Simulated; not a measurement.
# S4Sc2Eu2, PBE: a self-consistent calculation at fixed positions

Program: an electronic-structure code (development build), plane waves with its own PAW datasets. The cell is a known structure type with other elements put in, then strained and with its atoms displaced. It was generated, and needn't be a real material.

## Input

Lengths are in Å, energies in eV and positions fractional. Keys for the starting density, mixing and convergence are left out.

```yaml
crystal:
  lattice:
    - [1.776861, 3.056013, 0.014415]
    - [-1.77848, 3.056948, -0.006842]
    - [0.091697, 0.018859, 15.40952]
  atoms:
    - { symbol: S, position: [0.324143, 0.353662, 0.143882] }
    - { symbol: S, position: [0.671368, 0.657349, 0.643429] }
    - { symbol: S, position: [0.336393, 0.331107, 0.356021] }
    - { symbol: S, position: [0.661631, 0.654368, 0.856942] }
    - { symbol: Sc, position: [0.016423, 0.998043, 0.25028] }
    - { symbol: Sc, position: [0.983338, 0.031766, 0.749689] }
    - { symbol: Eu, position: [0.976881, 0.021078, 0.002206] }
    - { symbol: Eu, position: [0.986668, 0.010297, 0.49819] }
kpoints:
  mp_grid: { grid: [6, 6, 2], shift: [0.0, 0.0, 0.5] }
magnetization:
  spin_polarized: false
scf:
  occupations: { method: fermi_dirac }
  lower_state_search: "off"
hamiltonian:
  pseudopotentials: { kind: paw }
  xc: pbe
basis:
  ecutwfc: 420
```

## Result

- Free energy: -25413.3942 eV per cell, -3176.6743 eV per atom (its zero depends on the PAW datasets)
- Energy extrapolated to zero smearing: -25412.5375 eV per cell
- Valence electrons: 80
- k-points at the start of the run: 36
- Spin: not polarised

Electrons near each atom are the smooth valence density's integral over a sphere (radii in Å: S 1.32, Sc 1.40, Eu 1.40). The spheres may overlap, only waves up to 11 Å⁻¹ are summed, and the values aren't ionic charges.

| Atom | Electrons |
|---|---|
| S 1 | 5.42 |
| S 2 | 5.41 |
| S 3 | 5.43 |
| S 4 | 5.41 |
| Sc 5 | 9.64 |
| Sc 6 | 9.63 |
| Eu 7 | 14.80 |
| Eu 8 | 14.80 |

Long-wave Fourier components of the smooth valence density, as its integral over the cell times exp(-iG·r), in electrons:

| h k l | d, Å | Re | Im |
|---|---|---|---|
| 0 0 1 | 15.409 | -0.03 | -0.45 |
| 0 0 2 | 7.704 | 5.81 | -0.07 |
| 0 0 3 | 5.136 | 0.11 | -0.92 |
| 0 0 4 | 3.852 | 25.0 | -0.09 |
| 0 0 5 | 3.082 | -0.17 | -1.24 |
| 0 1 0 | 3.074 | 26.2 | -3.17 |
| 1 0 0 | 3.072 | 27.0 | 2.21 |
| 1 1 0 | 3.057 | 27.4 | -0.97 |
| 1 0 1 | 3.020 | -8.77 | 0.17 |
| 0 1 -1 | 3.020 | 5.43 | -0.10 |
| 0 1 1 | 3.009 | -6.02 | -0.96 |
| 1 0 -1 | 3.006 | 8.57 | 0.79 |
| 1 1 1 | 2.999 | 7.71 | -0.18 |
| 1 1 -1 | 2.997 | -7.31 | 0.05 |

This state isn't known to be the ground state.
